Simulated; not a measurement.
# W2Cu2O8, PBE +U: a self-consistent calculation at fixed positions

Program: an electronic-structure code (development build), plane waves with its own PAW datasets. The cell matches entry 4000809 of the Crystallography Open Database, at 0.970 times its volume per atom.

## Input

Lengths are in Å, energies in eV and positions fractional. Keys for the starting density, mixing and convergence are left out.

```yaml
crystal:
  lattice:
    - [4.66002134, 0.0, 0.0]
    - [0.72348118, 5.73503322, 0.0]
    - [-0.20833502, -0.12422104, 4.82814041]
  atoms:
    - { symbol: W, position: [0.02117, 0.17347, 0.25421], spin: 1.0 }
    - { symbol: W, position: [0.97883, 0.82653, 0.74579], spin: 1.0 }
    - { symbol: Cu, position: [0.4953, 0.6601, 0.2453], spin: 1.0 }
    - { symbol: Cu, position: [0.5047, 0.3399, 0.7547], spin: 1.0 }
    - { symbol: O, position: [0.249, 0.3519, 0.4239] }
    - { symbol: O, position: [0.751, 0.6481, 0.5761] }
    - { symbol: O, position: [0.2162, 0.8811, 0.4276] }
    - { symbol: O, position: [0.7838, 0.1189, 0.5724] }
    - { symbol: O, position: [0.7362, 0.3801, 0.097] }
    - { symbol: O, position: [0.2638, 0.6199, 0.903] }
    - { symbol: O, position: [0.779, 0.9073, 0.0502] }
    - { symbol: O, position: [0.221, 0.0927, 0.9498] }
kpoints:
  mp_grid: { grid: [4, 3, 4], shift: [0.0, 0.5, 0.0] }
magnetization:
  spin_polarized: true
scf:
  occupations: { method: gaussian, width: 0.069 }
hamiltonian:
  pseudopotentials: { kind: paw }
  xc: pbe
  hubbard:
    projectors: all-electron-ortho-atomic
    sites: [{ species: Cu, l: d, u_eff: 2.21 }]
basis:
  ecutwfc: 420
```

## Result

- Free energy: -38557.5197 eV per cell, -3213.1266 eV per atom (its zero depends on the PAW datasets)
- Energy extrapolated to zero smearing: -38557.5197 eV per cell
- Valence electrons: 114
- k-points at the start of the run: 26 (the crystal's symmetry wasn't imposed)
- Spin: collinear
- Total spin moment of the cell: about 0.0 μB

Electrons near each atom are the smooth valence density's integral over a sphere (radii in Å: W 1.40, Cu 1.40, O 0.95). The spheres may overlap, only waves up to 11 Å⁻¹ are summed, and the values aren't ionic charges. The spin moments are the program's own, from other spheres that don't overlap.

| Atom | Electrons | Spin moment, μB |
|---|---|---|
| W 1 | 13.94 | 0.00 |
| W 2 | 13.94 | 0.00 |
| Cu 3 | 18.93 | 0.63 |
| Cu 4 | 18.93 | -0.63 |
| O 5 | 5.83 | -0.04 |
| O 6 | 5.83 | 0.04 |
| O 7 | 5.82 | 0.05 |
| O 8 | 5.82 | -0.05 |
| O 9 | 5.80 | -0.01 |
| O 10 | 5.80 | 0.01 |
| O 11 | 5.81 | 0.00 |
| O 12 | 5.81 | 0.00 |

Long-wave Fourier components of the smooth valence density, as its integral over the cell times exp(-iG·r), in electrons:

| h k l | d, Å | Re | Im |
|---|---|---|---|
| 0 1 0 | 5.733 | -5.44 | 0.00 |
| 0 0 1 | 4.828 | 0.30 | 0.00 |
| 1 0 0 | 4.620 | -9.88 | 0.00 |
| 1 1 0 | 3.837 | 27.4 | 0.00 |
| 0 1 -1 | 3.741 | -8.10 | 0.00 |
| 0 1 1 | 3.647 | 8.14 | 0.00 |
| 1 0 -1 | 3.406 | 1.03 | 0.00 |
| 1 -1 0 | 3.397 | 28.1 | 0.00 |
| 1 0 1 | 3.274 | -5.28 | 0.00 |
| 1 1 -1 | 3.080 | 40.9 | 0.00 |
| 1 1 1 | 2.933 | -35.1 | 0.00 |
| 0 2 0 | 2.867 | -17.7 | 0.00 |
| 1 -1 -1 | 2.797 | -32.5 | 0.00 |
| 1 -1 1 | 2.760 | 31.1 | 0.00 |

This state isn't known to be the ground state.
